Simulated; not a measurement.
# WN2, PBE: a self-consistent calculation at fixed positions

Program: an electronic-structure code (development build), plane waves with its own PAW datasets. The cell matches entry 1542030 of the Crystallography Open Database, at 1.050 times its volume per atom.

## Input

Lengths are in Å, energies in eV and positions fractional. Keys for the starting density, mixing and convergence are left out.

```yaml
crystal:
  lattice:
    - [1.468466, 2.543453, 0.0]
    - [-1.468466, 2.543453, 0.0]
    - [0.0, -1.695636, 5.555444]
  atoms:
    - { symbol: W, position: [0.0, 0.0, 0.0] }
    - { symbol: "N", position: [0.177, 0.177, 0.531] }
    - { symbol: "N", position: [0.823, 0.823, 0.469] }
kpoints:
  mp_grid: { grid: [7, 7, 3], shift: [0.5, 0.5, 0.0] }
magnetization:
  spin_polarized: false
scf:
  occupations: { method: fermi_dirac }
  lower_state_search: "off"
hamiltonian:
  pseudopotentials: { kind: paw }
  xc: pbe
basis:
  ecutwfc: 420
```

## Result

- Free energy: -11144.1697 eV per cell, -3714.7232 eV per atom (its zero depends on the PAW datasets)
- Energy extrapolated to zero smearing: -11144.1319 eV per cell
- Valence electrons: 24
- k-points at the start of the run: 44
- Spin: not polarised

Electrons near each atom are the smooth valence density's integral over a sphere (radii in Å: W 1.40, N 1.02). The spheres may overlap, only waves up to 11 Å⁻¹ are summed, and the values aren't ionic charges.

| Atom | Electrons |
|---|---|
| W 1 | 12.00 |
| N 2 | 4.56 |
| N 3 | 4.56 |

Long-wave Fourier components of the smooth valence density, as its integral over the cell times exp(-iG·r), in electrons:

| h k l | d, Å | Re | Im |
|---|---|---|---|
| 0 0 1 | 5.555 | 2.78 | 0.00 |
| 0 0 2 | 2.778 | 12.2 | 0.00 |
| 0 1 0 | 2.514 | 7.98 | 0.00 |
| 1 0 0 | 2.514 | 7.98 | 0.00 |
| 1 1 -1 | 2.514 | 8.01 | 0.00 |
| 1 1 0 | 2.433 | 2.15 | 0.00 |
| 0 1 -1 | 2.433 | 2.14 | 0.00 |
| 1 0 -1 | 2.433 | 2.14 | 0.00 |
| 0 1 1 | 2.171 | 3.39 | 0.00 |
| 1 0 1 | 2.171 | 3.39 | 0.00 |
| 1 1 -2 | 2.171 | 3.42 | 0.00 |
| 0 1 -2 | 2.022 | 7.04 | 0.00 |
| 1 0 -2 | 2.022 | 7.04 | 0.00 |
| 1 1 1 | 2.022 | 7.04 | 0.00 |

This state isn't known to be the ground state.
